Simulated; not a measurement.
# Hf2Cl2O4H4, PBE: a self-consistent calculation at fixed positions

Program: an electronic-structure code (development build), plane waves with its own PAW datasets. The cell is a known structure type with other elements put in, then strained and with its atoms displaced. It was generated, and needn't be a real material.

## Input

Lengths are in Å, energies in eV and positions fractional. Keys for the starting density, mixing and convergence are left out.

```yaml
crystal:
  lattice:
    - [5.907345, -0.08207, -0.038232]
    - [-0.046627, 3.392726, -0.013657]
    - [-1.650073, -0.002228, 6.185198]
  atoms:
    - { symbol: Hf, position: [0.287348, 0.260095, 0.106738] }
    - { symbol: Hf, position: [0.719644, 0.745309, 0.898931] }
    - { symbol: Cl, position: [0.223256, 0.746934, 0.422471] }
    - { symbol: Cl, position: [0.776073, 0.251952, 0.579105] }
    - { symbol: O, position: [0.112475, 0.755425, 0.910805] }
    - { symbol: O, position: [0.894342, 0.249164, 0.094905] }
    - { symbol: H, position: [0.131853, 0.753674, 0.766402] }
    - { symbol: H, position: [0.873987, 0.251294, 0.232024] }
    - { symbol: O, position: [0.541417, 0.752637, 0.163142] }
    - { symbol: O, position: [0.458704, 0.245048, 0.828149] }
    - { symbol: H, position: [0.646943, 0.754954, 0.301893] }
    - { symbol: H, position: [0.350025, 0.237342, 0.70266] }
kpoints:
  mp_grid: { grid: [3, 5, 3], shift: [0.0, 0.5, 0.5] }
magnetization:
  spin_polarized: false
scf:
  occupations: { method: fermi_dirac }
  lower_state_search: "off"
hamiltonian:
  pseudopotentials: { kind: paw }
  xc: pbe
basis:
  ecutwfc: 420
```

## Result

- Free energy: -35943.0612 eV per cell, -2995.2551 eV per atom (its zero depends on the PAW datasets)
- Energy extrapolated to zero smearing: -35943.0151 eV per cell
- Valence electrons: 94
- k-points at the start of the run: 23
- Spin: not polarised

Electrons near each atom are the smooth valence density's integral over a sphere (radii in Å: Hf 1.40, Cl 1.28, O 0.95, H 0.66). The spheres may overlap, only waves up to 11 Å⁻¹ are summed, and the values aren't ionic charges.

| Atom | Electrons |
|---|---|
| Hf 1 | 24.10 |
| Hf 2 | 24.09 |
| Cl 3 | 6.28 |
| Cl 4 | 6.28 |
| O 5 | 5.95 |
| O 6 | 5.99 |
| H 7 | 1.07 |
| H 8 | 1.20 |
| O 9 | 5.97 |
| O 10 | 6.00 |
| H 11 | 1.12 |
| H 12 | 1.29 |

Long-wave Fourier components of the smooth valence density, as its integral over the cell times exp(-iG·r), in electrons:

| h k l | d, Å | Re | Im |
|---|---|---|---|
| 0 0 1 | 6.174 | 40.8 | -0.60 |
| 1 0 0 | 5.696 | -9.64 | 0.00 |
| 1 0 -1 | 4.878 | 16.0 | 0.16 |
| 1 0 1 | 3.725 | -25.7 | 0.70 |
| 0 1 0 | 3.392 | -1.38 | 0.00 |
| 0 0 2 | 3.087 | 10.5 | -0.74 |
| 1 0 -2 | 3.076 | 26.1 | 0.27 |
| 0 1 -1 | 2.983 | 13.9 | 0.09 |
| 0 1 1 | 2.962 | -15.7 | 1.21 |
| 1 -1 0 | 2.952 | 23.7 | -0.15 |
| 2 0 -1 | 2.893 | -22.4 | 0.87 |
| 1 1 0 | 2.878 | -23.0 | 1.05 |
| 2 0 0 | 2.848 | -27.7 | 1.27 |
| 1 -1 -1 | 2.809 | 19.6 | 0.53 |

This state isn't known to be the ground state.
